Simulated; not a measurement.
# Li2Sm2S4, PBE +U: a self-consistent calculation at fixed positions

Program: an electronic-structure code (development build), plane waves with its own PAW datasets. The cell is a known structure type with other elements put in, at an estimated volume. It was generated, and needn't be a real material.

## Input

Lengths are in Å, energies in eV and positions fractional. Keys for the starting density, mixing and convergence are left out.

```yaml
crystal:
  lattice:
    - [1.91296571, 3.31335932, 0.0]
    - [5.73889912, -3.31335932, 0.0]
    - [-1.9129667, 1.10444948, 6.32936489]
  atoms:
    - { symbol: Li, position: [0.0, 0.0, 0.0] }
    - { symbol: Li, position: [0.5, 0.5, 0.0] }
    - { symbol: Sm, position: [0.0, 0.5, 0.5], spin: 5.0 }
    - { symbol: Sm, position: [0.5, 0.0, 0.5], spin: 5.0 }
    - { symbol: S, position: [0.0, 0.24472, 0.73416] }
    - { symbol: S, position: [0.5, 0.74472, 0.73416] }
    - { symbol: S, position: [0.0, 0.75528, 0.26584] }
    - { symbol: S, position: [0.5, 0.25528, 0.26584] }
kpoints:
  mp_grid: { grid: [5, 3, 3], shift: [0.0, 0.5, 0.0] }
magnetization:
  spin_polarized: true
scf:
  occupations: { method: fermi_dirac, width: 0.0293 }
hamiltonian:
  pseudopotentials: { kind: paw }
  xc: pbe
  hubbard:
    projectors: all-electron-ortho-atomic
    sites: [{ species: Sm, l: f, u_eff: 6.43 }]
basis:
  ecutwfc: 420
```

## Result

- Free energy: -20517.4391 eV per cell, -2564.6799 eV per atom (its zero depends on the PAW datasets)
- Energy extrapolated to zero smearing: -20517.4391 eV per cell
- Valence electrons: 62
- k-points at the start of the run: 23 (the crystal's symmetry wasn't imposed)
- Spin: collinear
- Total spin moment of the cell: about 10.0 μB

Electrons near each atom are the smooth valence density's integral over a sphere (radii in Å: Li 1.40, Sm 1.40, S 1.32). The spheres may overlap, only waves up to 11 Å⁻¹ are summed, and the values aren't ionic charges. The spin moments are the program's own, from other spheres that don't overlap.

| Atom | Electrons | Spin moment, μB |
|---|---|---|
| Li 1 | 2.47 | -0.01 |
| Li 2 | 2.47 | -0.01 |
| Sm 3 | 13.78 | 4.97 |
| Sm 4 | 13.78 | 4.97 |
| S 5 | 5.49 | -0.04 |
| S 6 | 5.49 | -0.04 |
| S 7 | 5.49 | -0.04 |
| S 8 | 5.49 | -0.04 |

Long-wave Fourier components of the smooth valence density, as its integral over the cell times exp(-iG·r), in electrons:

| h k l | d, Å | Re | Im |
|---|---|---|---|
| 0 0 1 | 6.329 | -23.9 | 0.00 |
| 1 -1 0 | 3.264 | -14.3 | 0.00 |
| 0 2 -1 | 3.264 | -14.3 | 0.00 |
| 1 1 0 | 3.264 | -14.3 | 0.00 |
| 0 0 2 | 3.165 | 10.3 | 0.00 |
| 1 -1 1 | 3.128 | 10.0 | 0.00 |
| 0 2 0 | 3.128 | 10.0 | 0.00 |
| 1 1 -1 | 3.128 | 10.0 | 0.00 |
| 1 -1 -1 | 2.717 | 27.8 | 0.00 |
| 0 2 -2 | 2.717 | 27.8 | 0.00 |
| 1 1 1 | 2.717 | 27.8 | 0.00 |
| 1 -1 2 | 2.497 | -9.39 | 0.00 |
| 0 2 1 | 2.497 | -9.38 | 0.00 |
| 1 1 -2 | 2.497 | -9.38 | 0.00 |

This state isn't known to be the ground state. An open f shell has many self-consistent states, and a run often ends in a higher one.
